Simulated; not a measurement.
# Ni4P2Sm5, PBE: a self-consistent calculation at fixed positions

Program: an electronic-structure code (development build), plane waves with its own PAW datasets. The system is an isolated atom, molecule or cluster in a periodic box.

## Input

Lengths are in Å, energies in eV and positions fractional. Keys for the starting density, mixing and convergence are left out.

```yaml
crystal:
  lattice:
    - [18.225565, 0.0, 0.0]
    - [0.0, 18.225565, 0.0]
    - [0.0, 0.0, 18.225565]
  atoms:
    - { symbol: Ni, position: [0.397883812, 0.5, 0.561252776] }
    - { symbol: Ni, position: [0.5, 0.397883812, 0.561252776] }
    - { symbol: P, position: [0.5, 0.5, 0.5] }
    - { symbol: Sm, position: [0.397883812, 0.397883812, 0.438747224] }
    - { symbol: P, position: [0.5, 0.5, 0.377494448] }
    - { symbol: Ni, position: [0.602116188, 0.5, 0.561252776] }
    - { symbol: Sm, position: [0.602116188, 0.397883812, 0.438747224] }
    - { symbol: Ni, position: [0.5, 0.602116188, 0.561252776] }
    - { symbol: Sm, position: [0.397883812, 0.602116188, 0.438747224] }
    - { symbol: Sm, position: [0.5, 0.5, 0.683758328] }
    - { symbol: Sm, position: [0.602116188, 0.602116188, 0.438747224] }
kpoints:
  mp_grid: { grid: [1, 1, 1], shift: [0.0, 0.0, 0.0] }
magnetization:
  spin_polarized: false
scf:
  occupations: { method: fermi_dirac }
  lower_state_search: "off"
hamiltonian:
  pseudopotentials: { kind: paw }
  xc: pbe
basis:
  ecutwfc: 420
```

## Result

- Free energy: -66063.1352 eV per cell, -6005.7396 eV per atom (its zero depends on the PAW datasets)
- Energy extrapolated to zero smearing: -66060.7827 eV per cell
- Valence electrons: 162
- k-points at the start of the run: 1
- Spin: not polarised

Electrons near each atom are the smooth valence density's integral over a sphere (radii in Å: Ni 1.38, P 1.39, Sm 1.40). The spheres may overlap, only waves up to 11 Å⁻¹ are summed, and the values aren't ionic charges.

| Atom | Electrons |
|---|---|
| Ni 1 | 17.60 |
| Ni 2 | 17.60 |
| P 3 | 5.54 |
| Sm 4 | 13.75 |
| P 5 | 4.65 |
| Ni 6 | 17.60 |
| Sm 7 | 13.75 |
| Ni 8 | 17.60 |
| Sm 9 | 13.75 |
| Sm 10 | 13.68 |
| Sm 11 | 13.75 |

Long-wave Fourier components of the smooth valence density, as its integral over the cell times exp(-iG·r), in electrons:

| h k l | d, Å | Re | Im |
|---|---|---|---|
| 0 0 1 | 18.226 | -139 | 14.6 |
| 0 1 0 | 18.226 | -140 | 0.00 |
| 1 0 0 | 18.226 | -140 | 0.00 |
| 0 1 1 | 12.887 | 119 | -16.3 |
| 0 1 -1 | 12.887 | 119 | 16.3 |
| 1 0 1 | 12.887 | 119 | -16.3 |
| 1 0 -1 | 12.887 | 119 | 16.3 |
| 1 1 0 | 12.887 | 121 | 0.00 |
| 1 -1 0 | 12.887 | 121 | 0.00 |
| 1 1 1 | 10.523 | -102 | 17.0 |
| 1 1 -1 | 10.523 | -102 | -17.0 |
| 1 -1 1 | 10.523 | -102 | 17.0 |
| 1 -1 -1 | 10.523 | -102 | -17.0 |
| 0 0 2 | 9.113 | 87.1 | -14.9 |

This state isn't known to be the ground state.
